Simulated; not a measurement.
# La8Pb6, LDA: a self-consistent calculation at fixed positions

Program: an electronic-structure code (development build), plane waves with its own PAW datasets. The cell matches entry 1538832 of the Crystallography Open Database, at 0.989 times its volume per atom.

## Input

Lengths are in Å, energies in eV and positions fractional. Keys for the starting density, mixing and convergence are left out.

```yaml
crystal:
  lattice:
    - [-4.89101265, 4.89101265, 4.89101265]
    - [4.89101265, -4.89101265, 4.89101265]
    - [4.89101265, 4.89101265, -4.89101265]
  atoms:
    - { symbol: La, position: [0.148, 0.148, 0.148] }
    - { symbol: La, position: [0.852, 0.5, 0.0] }
    - { symbol: La, position: [0.5, 0.0, 0.352] }
    - { symbol: La, position: [0.0, 0.852, 0.5] }
    - { symbol: La, position: [0.352, 0.5, 0.0] }
    - { symbol: La, position: [0.648, 0.648, 0.648] }
    - { symbol: La, position: [0.0, 0.352, 0.5] }
    - { symbol: La, position: [0.5, 0.0, 0.852] }
    - { symbol: Pb, position: [0.25, 0.625, 0.375] }
    - { symbol: Pb, position: [0.375, 0.25, 0.625] }
    - { symbol: Pb, position: [0.75, 0.875, 0.125] }
    - { symbol: Pb, position: [0.125, 0.75, 0.875] }
    - { symbol: Pb, position: [0.625, 0.375, 0.25] }
    - { symbol: Pb, position: [0.875, 0.125, 0.75] }
kpoints:
  mp_grid: { grid: [3, 3, 3], shift: [0.0, 0.0, 0.0] }
magnetization:
  spin_polarized: false
scf:
  occupations: { method: fermi_dirac, width: 0.0135 }
  lower_state_search: "off"
hamiltonian:
  pseudopotentials: { kind: paw }
  xc: lda
basis:
  ecutwfc: 420
```

## Result

- Free energy: -118232.2771 eV per cell, -8445.1626 eV per atom (its zero depends on the PAW datasets)
- Energy extrapolated to zero smearing: -118232.2752 eV per cell
- Valence electrons: 172
- k-points at the start of the run: 4
- Spin: not polarised

Electrons near each atom are the smooth valence density's integral over a sphere (radii in Å: La 1.40, Pb 1.40). The spheres may overlap, only waves up to 11 Å⁻¹ are summed, and the values aren't ionic charges.

| Atom | Electrons |
|---|---|
| La 1 | 8.19 |
| La 2 | 8.19 |
| La 3 | 8.19 |
| La 4 | 8.19 |
| La 5 | 8.19 |
| La 6 | 8.19 |
| La 7 | 8.19 |
| La 8 | 8.19 |
| Pb 9 | 12.25 |
| Pb 10 | 12.25 |
| Pb 11 | 12.25 |
| Pb 12 | 12.25 |
| Pb 13 | 12.25 |
| Pb 14 | 12.25 |

Long-wave Fourier components of the smooth valence density, as its integral over the cell times exp(-iG·r), in electrons:

| h k l | d, Å | Re | Im |
|---|---|---|---|
| 0 2 -1 | 3.994 | -4.28 | 16.1 |
| 1 1 0 | 3.994 | 4.28 | 16.1 |
| 1 1 -2 | 3.994 | -4.28 | -16.1 |
| 0 1 1 | 3.994 | 4.28 | 16.1 |
| 0 1 -2 | 3.994 | 4.28 | 16.1 |
| 1 0 1 | 3.994 | 4.28 | 16.1 |
| 1 0 -2 | 3.994 | -4.28 | -16.1 |
| 1 -2 0 | 3.994 | 4.28 | 16.1 |
| 1 -2 1 | 3.994 | -4.28 | -16.1 |
| 2 0 -1 | 3.994 | 4.28 | -16.1 |
| 2 -1 0 | 3.994 | -4.28 | 16.1 |
| 2 -1 -1 | 3.994 | -4.28 | 16.1 |
| 0 0 2 | 3.458 | -3.04 | 0.00 |
| 0 2 0 | 3.458 | -3.04 | 0.00 |

This state isn't known to be the ground state.
